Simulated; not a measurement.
# NiHf4, LDA: a self-consistent calculation at fixed positions

Program: an electronic-structure code (development build), plane waves with its own PAW datasets. The cell is a crystal's, with a point defect. It was generated, and needn't be a real material.

## Input

Lengths are in Å, energies in eV and positions fractional. Keys for the starting density, mixing and convergence are left out.

```yaml
crystal:
  lattice:
    - [-3.180122, 3.255176, 2.49297]
    - [3.215851, -3.387076, 2.697401]
    - [3.009142, 3.216096, -2.653827]
  atoms:
    - { symbol: Ni, position: [0.770329, 0.770328, 0.995316] }
    - { symbol: Hf, position: [0.648395, 0.109259, 0.815604] }
    - { symbol: Hf, position: [0.172071, 0.371544, 0.504985] }
    - { symbol: Hf, position: [0.386922, 0.8623, 0.167191] }
    - { symbol: Hf, position: [0.860699, 0.675149, 0.556638] }
kpoints:
  mp_grid: { grid: [5, 5, 4], shift: [0.0, 0.0, 0.0] }
magnetization:
  spin_polarized: false
scf:
  occupations: { method: cold, width: 0.0669 }
  lower_state_search: "off"
hamiltonian:
  pseudopotentials: { kind: paw }
  xc: lda
basis:
  ecutwfc: 420
```

## Result

- Free energy: -67679.8160 eV per cell, -13535.9632 eV per atom (its zero depends on the PAW datasets)
- Energy extrapolated to zero smearing: -67679.8159 eV per cell
- Valence electrons: 122
- k-points at the start of the run: 51
- Spin: not polarised

Electrons near each atom are the smooth valence density's integral over a sphere (radii in Å: Ni 1.38, Hf 1.40). The spheres may overlap, only waves up to 11 Å⁻¹ are summed, and the values aren't ionic charges.

| Atom | Electrons |
|---|---|
| Ni 1 | 18.03 |
| Hf 2 | 24.15 |
| Hf 3 | 24.10 |
| Hf 4 | 24.14 |
| Hf 5 | 24.12 |

Long-wave Fourier components of the smooth valence density, as its integral over the cell times exp(-iG·r), in electrons:

| h k l | d, Å | Re | Im |
|---|---|---|---|
| 1 -1 0 | 4.604 | -11.2 | 9.25 |
| 0 0 1 | 4.364 | -6.30 | 9.53 |
| 0 1 -1 | 4.145 | 19.0 | 16.2 |
| 0 1 0 | 4.006 | 7.63 | 21.2 |
| 1 0 -1 | 3.959 | -0.57 | 11.2 |
| 1 0 0 | 3.949 | -3.04 | 15.8 |
| 1 -1 1 | 3.229 | -10.6 | 4.07 |
| 1 -1 -1 | 3.109 | -17.4 | -0.96 |
| 1 -2 1 | 2.608 | 38.6 | -14.4 |
| 1 1 -1 | 2.593 | 46.6 | -0.28 |
| 1 -2 0 | 2.541 | -49.5 | -11.2 |
| 0 1 -2 | 2.507 | -51.4 | 6.68 |
| 2 -1 0 | 2.498 | 49.5 | 4.32 |
| 2 -1 -1 | 2.471 | -38.6 | 12.1 |

This state isn't known to be the ground state.
